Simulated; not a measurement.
# H2Se2, a composed functional: a self-consistent calculation at fixed positions

Program: an electronic-structure code (development build), plane waves with its own PAW datasets. The cell is a known structure type with other elements put in, at an estimated volume. It was generated, and needn't be a real material.

## Input

Lengths are in Å, energies in eV and positions fractional. Keys for the starting density, mixing and convergence are left out.

```yaml
crystal:
  lattice:
    - [1.830447, 3.170424, 0.0]
    - [-1.830447, 3.170424, 0.0]
    - [0.0, 0.0, 5.969496]
  atoms:
    - { symbol: H, position: [0.33333, 0.33334, 0.0] }
    - { symbol: H, position: [0.66666, 0.66667, 0.5] }
    - { symbol: Se, position: [0.33333, 0.33334, 0.37679] }
    - { symbol: Se, position: [0.66666, 0.66667, 0.87679] }
kpoints:
  mp_grid: { grid: [6, 6, 3], shift: [0.0, 0.0, 0.5] }
magnetization:
  spin_polarized: false
scf:
  occupations: { method: fermi_dirac }
  lower_state_search: "off"
hamiltonian:
  pseudopotentials: { kind: paw }
  xc: { exchange: rpw86, correlation: vwn5 }
basis:
  ecutwfc: 420
```

## Result

- Free energy: -11112.3025 eV per cell, -2778.0756 eV per atom (its zero depends on the PAW datasets)
- Energy extrapolated to zero smearing: -11112.2426 eV per cell
- Valence electrons: 34
- k-points at the start of the run: 14
- Spin: not polarised

Electrons near each atom are the smooth valence density's integral over a sphere (radii in Å: H 0.66, Se 1.40). The spheres may overlap, only waves up to 11 Å⁻¹ are summed, and the values aren't ionic charges.

| Atom | Electrons |
|---|---|
| H 1 | 0.50 |
| H 2 | 0.50 |
| Se 3 | 14.61 |
| Se 4 | 14.61 |

Long-wave Fourier components of the smooth valence density, as its integral over the cell times exp(-iG·r), in electrons:

| h k l | d, Å | Re | Im |
|---|---|---|---|
| 0 1 0 | 3.170 | -11.8 | 0.00 |
| 1 0 0 | 3.170 | -11.8 | 0.00 |
| 1 1 0 | 3.170 | -11.8 | 0.00 |
| 0 0 2 | 2.985 | 1.72 | 21.5 |
| 0 1 1 | 2.800 | -12.5 | 11.8 |
| 0 1 -1 | 2.800 | 12.5 | 11.8 |
| 1 0 1 | 2.800 | -12.5 | 11.8 |
| 1 0 -1 | 2.800 | 12.5 | 11.8 |
| 1 1 1 | 2.800 | 12.5 | -11.8 |
| 1 1 -1 | 2.800 | -12.5 | -11.8 |
| 0 1 2 | 2.173 | -0.60 | -8.44 |
| 0 1 -2 | 2.173 | -0.60 | 8.44 |
| 1 0 2 | 2.173 | -0.60 | -8.44 |
| 1 0 -2 | 2.173 | -0.60 | 8.44 |

This state isn't known to be the ground state.
